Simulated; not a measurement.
# Ge2Li2O6, HSE06: a self-consistent calculation at fixed positions

Program: an electronic-structure code (development build), plane waves with its own PAW datasets. The cell is a known structure type with other elements put in, at an estimated volume. It was generated, and needn't be a real material.

## Input

Lengths are in Å, energies in eV and positions fractional. Keys for the starting density, mixing and convergence are left out.

```yaml
crystal:
  lattice:
    - [2.326584, 4.029761, 0.0]
    - [-2.326584, 4.029761, 0.0]
    - [0.0, -2.686507, 4.584135]
  atoms:
    - { symbol: Ge, position: [0.3386, 0.3386, 0.0158] }
    - { symbol: Ge, position: [0.6614, 0.6614, 0.9842] }
    - { symbol: Li, position: [0.139, 0.139, 0.417] }
    - { symbol: Li, position: [0.861, 0.861, 0.583] }
    - { symbol: O, position: [0.2987, 0.5477, 0.7821] }
    - { symbol: O, position: [0.9357, 0.2987, 0.7821] }
    - { symbol: O, position: [0.5477, 0.9357, 0.7821] }
    - { symbol: O, position: [0.7013, 0.4523, 0.2179] }
    - { symbol: O, position: [0.0643, 0.7013, 0.2179] }
    - { symbol: O, position: [0.4523, 0.0643, 0.2179] }
kpoints:
  mp_grid: { grid: [3, 3, 2], shift: [0, 0, 0] }
magnetization:
  spin_polarized: false
scf:
  occupations: { method: fermi_dirac }
hamiltonian:
  pseudopotentials: { kind: paw }
  xc: hse06
basis:
  ecutwfc: 420
```

## Result

The hybrid ran on the mesh above. Its free energy and density were then corrected to a 5×5×4 mesh, by adding the change that a PBE run showed between the two meshes.

- Free energy: -12399.9600 eV per cell, -1239.9960 eV per atom (its zero depends on the PAW datasets)
- Valence electrons: 70
- k-points at the start of the run: 10
- Spin: not polarised

Electrons near each atom are the smooth valence density's integral over a sphere (radii in Å: Ge 1.40, Li 1.40, O 0.95). The spheres may overlap, only waves up to 11 Å⁻¹ are summed, and the values aren't ionic charges.

| Atom | Electrons |
|---|---|
| Ge 1 | 16.32 |
| Ge 2 | 16.32 |
| Li 3 | 3.52 |
| Li 4 | 3.52 |
| O 5 | 5.85 |
| O 6 | 5.85 |
| O 7 | 5.85 |
| O 8 | 5.85 |
| O 9 | 5.85 |
| O 10 | 5.85 |

Long-wave Fourier components of the smooth valence density, as its integral over the cell times exp(-iG·r), in electrons:

| h k l | d, Å | Re | Im |
|---|---|---|---|
| 0 0 1 | 4.584 | 25.1 | 0.00 |
| 1 1 -1 | 3.867 | -12.0 | 0.00 |
| 0 1 0 | 3.867 | -12.0 | 0.00 |
| 1 0 0 | 3.867 | -12.0 | 0.00 |
| 0 1 -1 | 3.477 | -12.9 | 0.00 |
| 1 0 -1 | 3.477 | -12.9 | 0.00 |
| 1 1 0 | 3.477 | -12.9 | 0.00 |
| 0 1 1 | 2.615 | -12.5 | 0.00 |
| 1 0 1 | 2.615 | -12.5 | 0.00 |
| 1 1 -2 | 2.615 | -12.5 | 0.00 |
| 1 2 -1 | 2.327 | 9.33 | 0.00 |
| 1 -1 0 | 2.327 | 9.31 | 0.00 |
| 2 1 -1 | 2.327 | 9.29 | 0.00 |
| 0 0 2 | 2.292 | -2.25 | 0.00 |

This state isn't known to be the ground state.
